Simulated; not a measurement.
# NbCoN2, PBE with spin-orbit coupling: a self-consistent calculation at fixed positions

Program: an electronic-structure code (development build), plane waves with its own PAW datasets. The cell is a known structure type with other elements put in, at an estimated volume. It was generated, and needn't be a real material.

## Input

Lengths are in Å, energies in eV and positions fractional. Keys for the starting density, mixing and convergence are left out.

```yaml
crystal:
  lattice:
    - [3.11520788, 0.0, 0.0]
    - [-1.55760394, 2.69785357, 0.0]
    - [0.0, -1.79856567, 5.77413037]
  atoms:
    - { symbol: Nb, position: [0.5, 0.0, 0.5], spin: 1, spin_axis: [1.0, 0.0, 0.0] }
    - { symbol: Co, position: [0.0, 0.0, 0.0], spin: 3, spin_axis: [1.0, 0.0, 0.0] }
    - { symbol: "N", position: [0.119, 0.238, 0.357] }
    - { symbol: "N", position: [0.881, 0.762, 0.643] }
kpoints:
  mp_grid: { grid: [7, 7, 3], shift: [0.0, 0.0, 0.0] }
magnetization:
  noncollinear: true
  spin_orbit: true
scf:
  occupations: { method: fermi_dirac }
hamiltonian:
  pseudopotentials: { kind: paw_fr }
  xc: pbe
basis:
  ecutwfc: 420
```

## Result

- Free energy: -10447.1339 eV per cell, -2611.7835 eV per atom (its zero depends on the PAW datasets)
- Energy extrapolated to zero smearing: -10447.0898 eV per cell
- Valence electrons: 40
- k-points at the start of the run: 147 (the crystal's symmetry wasn't imposed)
- Spin: spinor wavefunctions
- Total spin moment of the cell: about (0.1, 0.0, -2.0) μB

Electrons near each atom are the smooth valence density's integral over a sphere (radii in Å: Nb 1.40, Co 1.39, N 1.02). The spheres may overlap, only waves up to 11 Å⁻¹ are summed, and the values aren't ionic charges. The spin moments are the program's own, under a smooth weight round each atom that overlaps its neighbours', so an atom can show some of a neighbour's spin and they needn't add up to the total.

| Atom | Electrons | Spin moment (x, y, z), μB |
|---|---|---|
| Nb 1 | 12.48 | 0.00, 0.00, 0.02 |
| Co 2 | 16.25 | 0.05, 0.00, -1.88 |
| N 3 | 5.20 | 0.00, 0.00, -0.11 |
| N 4 | 5.20 | 0.00, 0.00, -0.11 |

Long-wave Fourier components of the smooth valence density, as its integral over the cell times exp(-iG·r), in electrons:

| h k l | d, Å | Re | Im |
|---|---|---|---|
| 0 0 1 | 5.774 | -0.77 | 0.00 |
| 0 0 2 | 2.887 | 17.3 | 0.00 |
| 0 1 -1 | 2.666 | 10.5 | 0.00 |
| 1 0 0 | 2.666 | 10.5 | 0.00 |
| 1 -1 0 | 2.666 | 10.5 | 0.00 |
| 0 1 0 | 2.576 | 17.5 | 0.00 |
| 1 0 -1 | 2.576 | 17.5 | 0.00 |
| 1 -1 1 | 2.576 | 17.5 | 0.00 |
| 0 1 -2 | 2.290 | 10.2 | 0.00 |
| 1 0 1 | 2.290 | 10.2 | 0.00 |
| 1 -1 -1 | 2.290 | 10.2 | 0.00 |
| 0 1 1 | 2.129 | 1.95 | 0.00 |
| 1 0 -2 | 2.129 | 1.95 | 0.00 |
| 1 -1 2 | 2.129 | 1.95 | 0.00 |

This state isn't known to be the ground state.
